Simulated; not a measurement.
# Cu2C4Rb2, PBE: a self-consistent calculation at fixed positions

Program: an electronic-structure code (development build), plane waves with its own PAW datasets. The cell is strained, with displaced atoms. It was generated, and needn't be a real material.

## Input

Lengths are in Å, energies in eV and positions fractional. Keys for the starting density, mixing and convergence are left out.

```yaml
crystal:
  lattice:
    - [4.907817, 0.001047, -0.003147]
    - [0.001047, 4.854524, -0.054705]
    - [-0.005292, -0.092002, 8.213565]
  atoms:
    - { symbol: Cu, position: [0.48496, 0.47301, 0.002281] }
    - { symbol: Cu, position: [0.515391, 0.496759, 0.511525] }
    - { symbol: C, position: [0.128075, 0.530286, 0.483804] }
    - { symbol: C, position: [0.504301, 0.117194, 0.980529] }
    - { symbol: C, position: [0.862142, 0.505329, 0.50272] }
    - { symbol: C, position: [0.495403, 0.878765, 0.999155] }
    - { symbol: Rb, position: [0.991043, 0.989798, 0.27089] }
    - { symbol: Rb, position: [0.009545, 0.972002, 0.753111] }
kpoints:
  mp_grid: { grid: [4, 4, 3], shift: [0.5, 0.0, 0.0] }
magnetization:
  spin_polarized: false
scf:
  occupations: { method: fermi_dirac }
  lower_state_search: "off"
hamiltonian:
  pseudopotentials: { kind: paw }
  xc: pbe
basis:
  ecutwfc: 420
```

## Result

- Free energy: -20785.5253 eV per cell, -2598.1907 eV per atom (its zero depends on the PAW datasets)
- Energy extrapolated to zero smearing: -20785.5252 eV per cell
- Valence electrons: 72
- k-points at the start of the run: 24
- Spin: not polarised

Electrons near each atom are the smooth valence density's integral over a sphere (radii in Å: Cu 1.40, C 1.06, Rb 1.40). The spheres may overlap, only waves up to 11 Å⁻¹ are summed, and the values aren't ionic charges.

| Atom | Electrons |
|---|---|
| Cu 1 | 18.98 |
| Cu 2 | 19.10 |
| C 3 | 4.11 |
| C 4 | 4.66 |
| C 5 | 4.32 |
| C 6 | 4.46 |
| Rb 7 | 7.44 |
| Rb 8 | 7.45 |

Long-wave Fourier components of the smooth valence density, as its integral over the cell times exp(-iG·r), in electrons:

| h k l | d, Å | Re | Im |
|---|---|---|---|
| 0 0 1 | 8.212 | -0.78 | 1.29 |
| 1 0 0 | 4.908 | -23.3 | 0.16 |
| 0 1 0 | 4.854 | -22.7 | -0.88 |
| 0 1 -1 | 4.220 | 10.7 | -2.69 |
| 1 0 -1 | 4.215 | -11.4 | -1.85 |
| 1 0 1 | 4.210 | -10.9 | -4.81 |
| 0 1 1 | 4.138 | 9.87 | -3.52 |
| 0 0 2 | 4.106 | 33.3 | 0.21 |
| 1 1 0 | 3.452 | 32.8 | 4.19 |
| 1 -1 0 | 3.450 | 32.3 | -4.66 |
| 1 1 -1 | 3.201 | -1.71 | 3.93 |
| 1 -1 1 | 3.198 | 0.92 | 1.87 |
| 0 1 -2 | 3.170 | -39.4 | -7.16 |
| 1 -1 -1 | 3.164 | -2.10 | 0.45 |

This state isn't known to be the ground state.
